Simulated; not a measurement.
# Si2Ni2Nb, PBE: a self-consistent calculation at fixed positions

Program: an electronic-structure code (development build), plane waves with its own PAW datasets. The cell is a known structure type with other elements put in, then strained and with its atoms displaced. It was generated, and needn't be a real material.

## Input

Lengths are in Å, energies in eV and positions fractional. Keys for the starting density, mixing and convergence are left out.

```yaml
crystal:
  lattice:
    - [0.010233, 3.763897, 0.015467]
    - [3.66858, 0.010233, 0.012365]
    - [1.824553, 1.868484, -4.616608]
  atoms:
    - { symbol: Si, position: [0.382543, 0.373085, 0.244873] }
    - { symbol: Si, position: [0.63245, 0.618597, 0.746525] }
    - { symbol: Ni, position: [0.751643, 0.272, 0.497232] }
    - { symbol: Ni, position: [0.251191, 0.763457, 0.492661] }
    - { symbol: Nb, position: [0.997524, 0.003269, 0.006969] }
kpoints:
  mp_grid: { grid: [5, 5, 4], shift: [0.0, 0.5, 0.5] }
magnetization:
  spin_polarized: false
scf:
  occupations: { method: gaussian, width: 0.2834 }
  lower_state_search: "off"
hamiltonian:
  pseudopotentials: { kind: paw }
  xc: pbe
basis:
  ecutwfc: 420
```

## Result

- Free energy: -17505.8990 eV per cell, -3501.1798 eV per atom (its zero depends on the PAW datasets)
- Energy extrapolated to zero smearing: -17505.8455 eV per cell
- Valence electrons: 57
- k-points at the start of the run: 50
- Spin: not polarised

Electrons near each atom are the smooth valence density's integral over a sphere (radii in Å: Si 1.40, Ni 1.38, Nb 1.40). The spheres may overlap, only waves up to 11 Å⁻¹ are summed, and the values aren't ionic charges.

| Atom | Electrons |
|---|---|
| Si 1 | 4.32 |
| Si 2 | 4.30 |
| Ni 3 | 18.50 |
| Ni 4 | 18.49 |
| Nb 5 | 11.17 |

Long-wave Fourier components of the smooth valence density, as its integral over the cell times exp(-iG·r), in electrons:

| h k l | d, Å | Re | Im |
|---|---|---|---|
| 0 0 1 | 4.630 | -22.1 | -1.44 |
| 1 0 0 | 3.497 | 5.66 | 0.23 |
| 1 0 1 | 3.477 | 5.13 | -0.18 |
| 0 1 0 | 3.418 | 4.76 | -0.14 |
| 0 1 1 | 3.403 | 6.75 | -0.71 |
| 1 1 1 | 2.634 | -18.2 | 2.00 |
| 1 -1 0 | 2.620 | -18.2 | -2.53 |
| 1 0 -1 | 2.396 | 5.95 | 0.24 |
| 1 0 2 | 2.377 | 6.25 | -0.32 |
| 0 1 -1 | 2.370 | 5.78 | 0.09 |
| 0 1 2 | 2.354 | 4.06 | -0.40 |
| 0 0 2 | 2.315 | 27.4 | 1.02 |
| 1 1 0 | 2.300 | 27.8 | -2.83 |
| 1 -1 -1 | 2.281 | 27.7 | 2.03 |

This state isn't known to be the ground state.
